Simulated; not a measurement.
# O4S4La4Cu4, r2SCAN: a self-consistent calculation at fixed positions

Program: an electronic-structure code (development build), plane waves with its own PAW datasets. The cell is strained, with displaced atoms. It was generated, and needn't be a real material.

## Input

Lengths are in Å, energies in eV and positions fractional. Keys for the starting density, mixing and convergence are left out.

```yaml
crystal:
  lattice:
    - [7.71847, 0.193452, -0.069211]
    - [0.096726, 4.203493, 0.013646]
    - [3.785478, 0.12581, 8.476064]
  atoms:
    - { symbol: O, position: [0.117791, 0.741869, 0.998773] }
    - { symbol: O, position: [0.632964, 0.763314, 0.998645] }
    - { symbol: O, position: [0.387486, 0.263308, 0.991569] }
    - { symbol: O, position: [0.865282, 0.257706, 0.012082] }
    - { symbol: S, position: [0.288889, 0.232359, 0.658778] }
    - { symbol: S, position: [0.795069, 0.229748, 0.667391] }
    - { symbol: S, position: [0.201383, 0.742457, 0.336344] }
    - { symbol: S, position: [0.687747, 0.74694, 0.352743] }
    - { symbol: La, position: [0.059196, 0.240404, 0.142919] }
    - { symbol: La, position: [0.550391, 0.25818, 0.149585] }
    - { symbol: La, position: [0.451716, 0.757013, 0.850439] }
    - { symbol: La, position: [0.961691, 0.721187, 0.838427] }
    - { symbol: Cu, position: [0.368603, 0.753035, 0.506476] }
    - { symbol: Cu, position: [0.874673, 0.764699, 0.493837] }
    - { symbol: Cu, position: [0.118702, 0.242059, 0.506907] }
    - { symbol: Cu, position: [0.631503, 0.243988, 0.496217] }
kpoints:
  mp_grid: { grid: [3, 4, 2], shift: [0.0, 0.0, 0.5] }
magnetization:
  spin_polarized: false
scf:
  occupations: { method: gaussian, width: 0.1412 }
  lower_state_search: "off"
hamiltonian:
  pseudopotentials: { kind: paw }
  xc: r2scan
basis:
  ecutwfc: 500
```

## Result

- Free energy: -57506.2318 eV per cell, -3594.1395 eV per atom (its zero depends on the PAW datasets)
- Energy extrapolated to zero smearing: -57506.2318 eV per cell
- Valence electrons: 168
- k-points at the start of the run: 12
- Spin: not polarised

Electrons near each atom are the smooth valence density's integral over a sphere (radii in Å: O 0.95, S 1.32, La 1.40, Cu 1.40). The spheres may overlap, only waves up to 11 Å⁻¹ are summed, and the values aren't ionic charges.

| Atom | Electrons |
|---|---|
| O 1 | 5.75 |
| O 2 | 5.73 |
| O 3 | 5.76 |
| O 4 | 5.74 |
| S 5 | 5.48 |
| S 6 | 5.44 |
| S 7 | 5.44 |
| S 8 | 5.48 |
| La 9 | 8.26 |
| La 10 | 8.28 |
| La 11 | 8.24 |
| La 12 | 8.21 |
| Cu 13 | 18.64 |
| Cu 14 | 18.60 |
| Cu 15 | 18.62 |
| Cu 16 | 18.58 |

Long-wave Fourier components of the smooth valence density, as the integral over the cell of the density times exp(-iG·r), in electrons:

| h k l | d, Å | Re | Im |
|---|---|---|---|
| 0 0 1 | 8.509 | -39.3 | 1.27 |
| 1 0 0 | 7.071 | 1.10 | 0.37 |
| 1 0 1 | 6.977 | 0.32 | 0.17 |
| 1 0 -1 | 4.609 | -3.38 | -0.69 |
| 1 0 2 | 4.531 | -2.39 | 0.15 |
| 0 0 2 | 4.255 | 72.3 | -1.00 |
| 0 1 0 | 4.200 | 2.65 | -0.08 |
| 2 0 1 | 3.856 | 1.52 | -0.04 |
| 0 1 1 | 3.777 | -9.92 | -0.56 |
| 0 1 -1 | 3.755 | 1.18 | -1.07 |
| 1 1 0 | 3.678 | 1.75 | 0.99 |
| 1 1 1 | 3.675 | -1.06 | -0.76 |
| 1 -1 0 | 3.547 | -1.55 | 0.91 |
| 2 0 0 | 3.536 | 4.38 | -2.16 |

This state isn't known to be the ground state.
